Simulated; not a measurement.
# BaIrRu3, r2SCAN +U: a self-consistent calculation at fixed positions

Program: an electronic-structure code (development build), plane waves with its own PAW datasets. The cell is disordered. It was generated, and needn't be a real material.

## Input

Lengths are in Å, energies in eV and positions fractional. Keys for the starting density, mixing and convergence are left out.

```yaml
crystal:
  lattice:
    - [4.799375, 0.128379, 0.175117]
    - [-0.302184, 4.184755, -0.865155]
    - [0.087724, 0.837265, 4.165269]
  atoms:
    - { symbol: Ba, position: [0.36178, 0.369977, 0.647983] }
    - { symbol: Ir, position: [0.078274, 0.066545, 0.164786] }
    - { symbol: Ru, position: [0.887745, 0.552327, 0.348811] }
    - { symbol: Ru, position: [0.841572, 0.019678, 0.6805] }
    - { symbol: Ru, position: [0.517668, 0.81747, 0.106914] }
kpoints:
  mp_grid: { grid: [4, 4, 4], shift: [0.0, 0.5, 0.0] }
magnetization:
  spin_polarized: false
scf:
  occupations: { method: methfessel_paxton, width: 0.2538 }
  lower_state_search: "off"
hamiltonian:
  pseudopotentials: { kind: paw }
  xc: r2scan
  hubbard:
    projectors: all-electron-ortho-atomic
    sites: [{ species: Ir, l: d, u_eff: 1.59 }]
basis:
  ecutwfc: 500
```

## Result

- Free energy: -35578.5201 eV per cell, -7115.7040 eV per atom (its zero depends on the PAW datasets)
- Energy extrapolated to zero smearing: -35578.5177 eV per cell
- Valence electrons: 75
- k-points at the start of the run: 32
- Spin: not polarised

Electrons near each atom are the smooth valence density's integral over a sphere (radii in Å: Ba 1.40, Ir 1.40, Ru 1.40). The spheres may overlap, only waves up to 11 Å⁻¹ are summed, and the values aren't ionic charges.

| Atom | Electrons |
|---|---|
| Ba 1 | 7.80 |
| Ir 2 | 16.66 |
| Ru 3 | 15.59 |
| Ru 4 | 15.65 |
| Ru 5 | 15.42 |

Eigenvalues of the Hubbard occupation matrices (for one spin):

- Ir 2 5d: 0.77 0.79 0.81 0.83 0.85

Long-wave Fourier components of the smooth valence density, as its integral over the cell times exp(-iG·r), in electrons:

| h k l | d, Å | Re | Im |
|---|---|---|---|
| 1 0 0 | 4.789 | 12.0 | 9.45 |
| 0 1 0 | 4.278 | 13.5 | 4.28 |
| 0 0 1 | 4.241 | 0.48 | -13.0 |
| 1 0 1 | 3.276 | -12.4 | -12.6 |
| 1 -1 0 | 3.275 | 10.8 | 9.68 |
| 1 1 0 | 3.112 | -2.10 | -9.15 |
| 1 0 -1 | 3.083 | -4.76 | -2.54 |
| 0 1 -1 | 3.018 | 2.85 | 1.11 |
| 0 1 1 | 3.006 | 18.1 | 8.92 |
| 1 -1 1 | 2.650 | -6.76 | 10.1 |
| 1 1 1 | 2.555 | -18.3 | -2.18 |
| 1 -1 -1 | 2.538 | 9.88 | 3.74 |
| 1 1 -1 | 2.466 | 20.6 | -19.2 |
| 2 0 0 | 2.394 | 9.56 | 8.06 |

This state isn't known to be the ground state.
